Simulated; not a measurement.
# BrYbBi2O4, PBE +U: a self-consistent calculation at fixed positions

Program: an electronic-structure code (development build), plane waves with its own PAW datasets. The cell is a known structure type with other elements put in, then strained and with its atoms displaced. It was generated, and needn't be a real material.

## Input

Lengths are in Å, energies in eV and positions fractional. Keys for the starting density, mixing and convergence are left out.

```yaml
crystal:
  lattice:
    - [3.780517, 0.000503, -0.001021]
    - [0.000503, 3.781868, 0.001111]
    - [-0.002516, 0.002737, 9.308487]
  atoms:
    - { symbol: Br, position: [0.026828, 0.998489, 0.500416] }
    - { symbol: Yb, position: [0.008946, 0.99656, 0.994048] }
    - { symbol: Bi, position: [0.518085, 0.508099, 0.739525] }
    - { symbol: Bi, position: [0.500851, 0.517436, 0.265853] }
    - { symbol: O, position: [0.521326, 0.000732, 0.86378] }
    - { symbol: O, position: [0.002374, 0.498909, 0.86671] }
    - { symbol: O, position: [0.5055, 0.988286, 0.139841] }
    - { symbol: O, position: [0.987453, 0.511392, 0.14287] }
kpoints:
  mp_grid: { grid: [5, 5, 2], shift: [0.5, 0.5, 0.5] }
magnetization:
  spin_polarized: true
scf:
  occupations: { method: gaussian, width: 0.0234 }
hamiltonian:
  pseudopotentials: { kind: paw }
  xc: pbe
  hubbard:
    projectors: all-electron-ortho-atomic
    sites:
      - { species: Yb, l: f, u_eff: 4.86 }
      - { species: O, l: p, u_eff: 0.0 }
    v: [{ species: [Yb, O], l: [f, p], v: 0.36, r_cut: 2.647 }]
basis:
  ecutwfc: 420
```

## Result

- Free energy: -43644.5240 eV per cell, -5455.5655 eV per atom (its zero depends on the PAW datasets)
- Energy extrapolated to zero smearing: -43644.5240 eV per cell
- Valence electrons: 85
- k-points at the start of the run: 25
- Spin: collinear
- Total spin moment of the cell: about 1.0 μB

Electrons near each atom are the smooth valence density's integral over a sphere (radii in Å: Br 1.40, Yb 1.40, Bi 1.40, O 0.95). The spheres may overlap, only waves up to 11 Å⁻¹ are summed, and the values aren't ionic charges. The spin moments are the program's own, from other spheres that don't overlap.

| Atom | Electrons | Spin moment, μB |
|---|---|---|
| Br 1 | 6.07 | 0.00 |
| Yb 2 | 22.19 | 0.93 |
| Bi 3 | 12.77 | 0.00 |
| Bi 4 | 12.81 | 0.00 |
| O 5 | 5.76 | 0.01 |
| O 6 | 5.75 | 0.01 |
| O 7 | 5.73 | 0.02 |
| O 8 | 5.72 | 0.02 |

Long-wave Fourier components of the smooth valence density, as its integral over the cell times exp(-iG·r), in electrons:

| h k l | d, Å | Re | Im |
|---|---|---|---|
| 0 0 1 | 9.309 | 29.2 | 0.55 |
| 0 0 2 | 4.654 | -0.41 | 2.30 |
| 0 1 0 | 3.782 | 3.32 | 2.64 |
| 1 0 0 | 3.780 | 3.27 | 0.59 |
| 0 1 1 | 3.505 | 16.8 | 1.38 |
| 1 0 -1 | 3.503 | 16.6 | -0.34 |
| 0 1 -1 | 3.503 | 14.6 | -0.10 |
| 1 0 1 | 3.502 | 14.8 | 0.92 |
| 0 0 3 | 3.103 | 1.65 | 2.67 |
| 0 1 2 | 2.936 | 34.5 | -0.33 |
| 1 0 -2 | 2.935 | 33.7 | -3.19 |
| 0 1 -2 | 2.934 | 33.3 | -1.54 |
| 1 0 2 | 2.934 | 34.0 | -1.68 |
| 1 1 0 | 2.674 | 14.3 | -2.36 |

This state isn't known to be the ground state.
